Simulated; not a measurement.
# Cu6S4K2, a composed functional +U: a self-consistent calculation at fixed positions

Program: an electronic-structure code (development build), plane waves with its own PAW datasets. The cell is a slab in vacuum. It was generated, and needn't be a real material.

## Input

Lengths are in Å, energies in eV and positions fractional. Keys for the starting density, mixing and convergence are left out.

```yaml
crystal:
  lattice:
    - [7.555384, 0.0, 0.0]
    - [-3.649293, 7.978773, 0.0]
    - [0.0, 0.0, 20.10900418]
  atoms:
    - { symbol: Cu, position: [0.677021, 0.562692, 0.45470499], spin: 1.0 }
    - { symbol: Cu, position: [0.123946, 0.273922, 0.57730378], spin: 1.0 }
    - { symbol: S, position: [0.691565, 0.303294, 0.4299367] }
    - { symbol: S, position: [0.289233, 0.678232, 0.42269622] }
    - { symbol: Cu, position: [0.813729, 0.460543, 0.56517696], spin: 1.0 }
    - { symbol: Cu, position: [0.996308, 0.379581, 0.47013742], spin: 1.0 }
    - { symbol: K, position: [0.111467, 0.863057, 0.53159539] }
    - { symbol: K, position: [0.692736, 0.978809, 0.50098786] }
    - { symbol: Cu, position: [0.468584, 0.28063, 0.50764377], spin: 1.0 }
    - { symbol: Cu, position: [0.352547, 0.556167, 0.52696278], spin: 1.0 }
    - { symbol: S, position: [0.665362, 0.64936, 0.5657673] }
    - { symbol: S, position: [0.136376, 0.193841, 0.46334816] }
kpoints:
  mp_grid: { grid: [3, 3, 1], shift: [0.0, 0.5, 0.0] }
magnetization:
  spin_polarized: true
scf:
  occupations: { method: fermi_dirac, width: 0.0317 }
hamiltonian:
  pseudopotentials: { kind: paw }
  xc: { exchange: { slater: 0.7, pbe: 0.3 }, correlation: pbe }
  hubbard:
    projectors: all-electron-ortho-atomic
    sites: [{ species: Cu, l: d, u_eff: 6.28 }]
efield:
  axis: 3
  dipole_correction: true
basis:
  ecutwfc: 420
```

## Result

- Free energy: -45776.0452 eV per cell, -3814.6704 eV per atom (its zero depends on the PAW datasets)
- Energy extrapolated to zero smearing: -45776.0371 eV per cell
- Valence electrons: 156
- k-points at the start of the run: 5
- Spin: collinear, with every site's spin moment under 0.01 μB

Electrons near each atom are the smooth valence density's integral over a sphere (radii in Å: Cu 1.40, S 1.32, K 1.40). The spheres may overlap, only waves up to 11 Å⁻¹ are summed, and the values aren't ionic charges.

| Atom | Electrons |
|---|---|
| Cu 1 | 18.35 |
| Cu 2 | 18.18 |
| S 3 | 5.23 |
| S 4 | 4.97 |
| Cu 5 | 18.24 |
| Cu 6 | 18.58 |
| K 7 | 7.83 |
| K 8 | 7.84 |
| Cu 9 | 18.46 |
| Cu 10 | 18.40 |
| S 11 | 5.23 |
| S 12 | 5.16 |

Long-wave Fourier components of the smooth valence density, as the integral over the cell of the density times exp(-iG·r), in electrons:

| h k l | d, Å | Re | Im |
|---|---|---|---|
| 0 0 1 | 20.109 | -147 | 8.96 |
| 0 0 2 | 10.055 | 123 | -15.7 |
| 0 1 0 | 7.979 | -63.5 | -33.2 |
| 0 1 1 | 7.416 | 65.1 | 28.2 |
| 0 1 -1 | 7.416 | 54.0 | 34.2 |
| 1 0 0 | 6.871 | 2.09 | 5.11 |
| 1 -1 0 | 6.786 | 12.2 | 2.16 |
| 0 0 3 | 6.703 | -89.9 | 18.7 |
| 1 0 1 | 6.502 | 3.62 | 0.92 |
| 1 0 -1 | 6.502 | -4.82 | -10.2 |
| 1 -1 1 | 6.430 | -13.7 | 3.30 |
| 1 -1 -1 | 6.430 | -9.65 | -6.82 |
| 0 1 2 | 6.250 | -58.0 | -20.6 |
| 0 1 -2 | 6.250 | -39.6 | -30.7 |

This state isn't known to be the ground state.
